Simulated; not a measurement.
# TlO3H3, PBE: a self-consistent calculation at fixed positions

Program: an electronic-structure code (development build), plane waves with its own PAW datasets. The system is an isolated atom, molecule or cluster in a periodic box.

## Input

Lengths are in Å, energies in eV and positions fractional. Keys for the starting density, mixing and convergence are left out.

```yaml
crystal:
  lattice:
    - [11.417145, 0.0, 0.0]
    - [0.0, 10.195119, 0.0]
    - [0.0, 0.0, 10.512583]
  atoms:
    - { symbol: Tl, position: [0.503843746, 0.504758276, 0.490014538] }
    - { symbol: O, position: [0.666443012, 0.530682475, 0.461342123] }
    - { symbol: O, position: [0.505130831, 0.618859196, 0.637741876] }
    - { symbol: O, position: [0.333556988, 0.465075994, 0.518591712] }
    - { symbol: H, position: [0.500972282, 0.385897852, 0.362258124] }
    - { symbol: H, position: [0.539349505, 0.373538417, 0.595834427] }
    - { symbol: H, position: [0.465391091, 0.626461583, 0.385637081] }
kpoints:
  mp_grid: { grid: [1, 1, 1], shift: [0.0, 0.0, 0.0] }
magnetization:
  spin_polarized: false
scf:
  occupations: { method: fermi_dirac }
  lower_state_search: "off"
hamiltonian:
  pseudopotentials: { kind: paw }
  xc: pbe
basis:
  ecutwfc: 420
```

## Result

- Free energy: -13175.7004 eV per cell, -1882.2429 eV per atom (its zero depends on the PAW datasets)
- Energy extrapolated to zero smearing: -13175.5057 eV per cell
- Valence electrons: 34
- k-points at the start of the run: 1
- Spin: not polarised

Electrons near each atom are the smooth valence density's integral over a sphere (radii in Å: Tl 1.40, O 0.95, H 0.66). The spheres may overlap, only waves up to 11 Å⁻¹ are summed, and the values aren't ionic charges.

| Atom | Electrons |
|---|---|
| Tl 1 | 12.15 |
| O 2 | 5.42 |
| O 3 | 5.38 |
| O 4 | 5.34 |
| H 5 | 0.53 |
| H 6 | 0.53 |
| H 7 | 0.57 |

Long-wave Fourier components of the smooth valence density, as its integral over the cell times exp(-iG·r), in electrons:

| h k l | d, Å | Re | Im |
|---|---|---|---|
| 1 0 0 | 11.417 | -26.6 | 0.52 |
| 0 0 1 | 10.513 | -29.6 | 2.37 |
| 0 1 0 | 10.195 | -29.9 | 3.73 |
| 1 0 1 | 7.734 | 24.2 | -3.00 |
| 1 0 -1 | 7.734 | 21.2 | 2.36 |
| 1 1 0 | 7.604 | 21.1 | -4.17 |
| 1 -1 0 | 7.604 | 25.1 | 3.24 |
| 0 1 1 | 7.319 | 24.2 | -3.61 |
| 0 1 -1 | 7.319 | 28.8 | -1.02 |
| 1 1 1 | 6.162 | -17.2 | 4.26 |
| 1 1 -1 | 6.162 | -19.2 | 1.01 |
| 1 -1 1 | 6.162 | -25.9 | -0.43 |
| 1 -1 -1 | 6.162 | -18.0 | -3.67 |
| 2 0 0 | 5.709 | 12.4 | -0.91 |

This state isn't known to be the ground state.
